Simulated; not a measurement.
# Cd2S4O8, r2SCAN: a self-consistent calculation at fixed positions

Program: an electronic-structure code (development build), plane waves with its own PAW datasets. The cell is disordered. It was generated, and needn't be a real material.

## Input

Lengths are in Å, energies in eV and positions fractional. Keys for the starting density, mixing and convergence are left out.

```yaml
crystal:
  lattice:
    - [6.533101, 0.307609, -0.676395]
    - [0.125496, 5.605472, -0.68108]
    - [0.576456, 0.284326, 5.36325]
  atoms:
    - { symbol: Cd, position: [0.802338, 0.110016, 0.465942] }
    - { symbol: Cd, position: [0.844195, 0.656955, 0.071128] }
    - { symbol: S, position: [0.524404, 0.989868, 0.870288] }
    - { symbol: S, position: [0.495334, 0.455879, 0.285278] }
    - { symbol: S, position: [0.105265, 0.967763, 0.831652] }
    - { symbol: S, position: [0.440484, 0.4593, 0.804054] }
    - { symbol: O, position: [0.238387, 0.68908, 0.102411] }
    - { symbol: O, position: [0.508277, 0.867927, 0.269894] }
    - { symbol: O, position: [0.848761, 0.571447, 0.586114] }
    - { symbol: O, position: [0.12418, 0.302048, 0.105329] }
    - { symbol: O, position: [0.17769, 0.005765, 0.302868] }
    - { symbol: O, position: [0.401393, 0.145428, 0.509788] }
    - { symbol: O, position: [0.808662, 0.204418, 0.950306] }
    - { symbol: O, position: [0.341483, 0.769422, 0.55541] }
kpoints:
  mp_grid: { grid: [3, 3, 4], shift: [0.0, 0.0, 0.0] }
magnetization:
  spin_polarized: false
scf:
  occupations: { method: gaussian, width: 0.0989 }
  lower_state_search: "off"
hamiltonian:
  pseudopotentials: { kind: paw }
  xc: r2scan
basis:
  ecutwfc: 500
```

## Result

- Free energy: -24671.5306 eV per cell, -1762.2522 eV per atom (its zero depends on the PAW datasets)
- Energy extrapolated to zero smearing: -24671.5129 eV per cell
- Valence electrons: 112
- k-points at the start of the run: 19
- Spin: not polarised

Electrons near each atom are the smooth valence density's integral over a sphere (radii in Å: Cd 1.40, S 1.32, O 0.95). The spheres may overlap, only waves up to 11 Å⁻¹ are summed, and the values aren't ionic charges.

| Atom | Electrons |
|---|---|
| Cd 1 | 18.35 |
| Cd 2 | 18.36 |
| S 3 | 4.85 |
| S 4 | 4.83 |
| S 5 | 4.78 |
| S 6 | 4.81 |
| O 7 | 5.28 |
| O 8 | 5.32 |
| O 9 | 5.31 |
| O 10 | 5.24 |
| O 11 | 5.21 |
| O 12 | 5.30 |
| O 13 | 5.35 |
| O 14 | 5.30 |

Long-wave Fourier components of the smooth valence density, as its integral over the cell times exp(-iG·r), in electrons:

| h k l | d, Å | Re | Im |
|---|---|---|---|
| 1 0 0 | 6.553 | 4.48 | 15.4 |
| 0 1 0 | 5.617 | 9.80 | 4.17 |
| 0 0 1 | 5.390 | 0.56 | -14.4 |
| 1 1 0 | 4.448 | 1.91 | -2.47 |
| 1 0 1 | 4.187 | 10.7 | -4.75 |
| 1 0 -1 | 4.139 | 10.1 | 1.72 |
| 1 -1 0 | 4.103 | -6.64 | -1.50 |
| 0 1 -1 | 4.024 | -23.7 | 14.7 |
| 0 1 1 | 3.767 | -13.6 | 12.9 |
| 1 1 -1 | 3.507 | -13.6 | -7.72 |
| 1 1 1 | 3.358 | -19.6 | 2.54 |
| 1 -1 1 | 3.356 | 10.0 | -13.2 |
| 2 0 0 | 3.277 | -16.5 | 26.7 |
| 1 -1 -1 | 3.181 | 6.24 | -8.16 |

This state isn't known to be the ground state.
